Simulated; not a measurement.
# TiRb2Br6, PBE: a self-consistent calculation at fixed positions

Program: an electronic-structure code (development build), plane waves with its own PAW datasets. The cell is a known structure type with other elements put in, then strained and with its atoms displaced. It was generated, and needn't be a real material.

## Input

Lengths are in Å, energies in eV and positions fractional. Keys for the starting density, mixing and convergence are left out.

```yaml
crystal:
  lattice:
    - [0.077345, 4.897318, 4.752622]
    - [4.95406, -0.063663, 4.89363]
    - [5.278028, 5.362294, -0.387631]
  atoms:
    - { symbol: Ti, position: [0.00909, 0.998222, 0.011361] }
    - { symbol: Rb, position: [0.270047, 0.267211, 0.246094] }
    - { symbol: Rb, position: [0.758089, 0.75364, 0.756294] }
    - { symbol: Br, position: [0.793989, 0.217332, 0.209391] }
    - { symbol: Br, position: [0.276742, 0.748247, 0.246459] }
    - { symbol: Br, position: [0.19366, 0.783753, 0.742741] }
    - { symbol: Br, position: [0.738777, 0.239936, 0.759196] }
    - { symbol: Br, position: [0.227078, 0.258887, 0.763145] }
    - { symbol: Br, position: [0.777609, 0.748142, 0.254261] }
kpoints:
  mp_grid: { grid: [3, 3, 3], shift: [0.0, 0.0, 0.0] }
magnetization:
  spin_polarized: false
scf:
  occupations: { method: fermi_dirac }
  lower_state_search: "off"
hamiltonian:
  pseudopotentials: { kind: paw }
  xc: pbe
basis:
  ecutwfc: 420
```

## Result

- Free energy: -25744.8611 eV per cell, -2860.5401 eV per atom (its zero depends on the PAW datasets)
- Energy extrapolated to zero smearing: -25744.8589 eV per cell
- Valence electrons: 72
- k-points at the start of the run: 14
- Spin: not polarised

Electrons near each atom are the smooth valence density's integral over a sphere (radii in Å: Ti 1.40, Rb 1.40, Br 1.40). The spheres may overlap, only waves up to 11 Å⁻¹ are summed, and the values aren't ionic charges.

| Atom | Electrons |
|---|---|
| Ti 1 | 11.30 |
| Rb 2 | 7.46 |
| Rb 3 | 7.47 |
| Br 4 | 6.34 |
| Br 5 | 6.11 |
| Br 6 | 6.15 |
| Br 7 | 6.11 |
| Br 8 | 6.15 |
| Br 9 | 6.16 |

Long-wave Fourier components of the smooth valence density, as its integral over the cell times exp(-iG·r), in electrons:

| h k l | d, Å | Re | Im |
|---|---|---|---|
| 0 0 1 | 6.321 | 12.8 | -0.42 |
| 0 1 0 | 5.812 | 11.7 | 0.24 |
| 1 1 1 | 5.711 | 10.5 | -1.18 |
| 1 0 0 | 5.604 | 13.3 | -0.39 |
| 1 0 1 | 5.130 | 6.35 | 1.92 |
| 0 1 1 | 5.062 | 7.64 | -1.67 |
| 1 1 0 | 4.993 | 6.99 | 2.17 |
| 0 1 -1 | 3.773 | 10.6 | -1.86 |
| 1 1 2 | 3.745 | 10.9 | -6.79 |
| 1 0 -1 | 3.634 | 11.5 | -0.43 |
| 1 2 1 | 3.481 | 10.4 | -3.51 |
| 1 -1 0 | 3.476 | 11.4 | -0.36 |
| 2 1 1 | 3.410 | 9.86 | -0.99 |
| 1 0 2 | 3.258 | 6.17 | -1.66 |

This state isn't known to be the ground state.
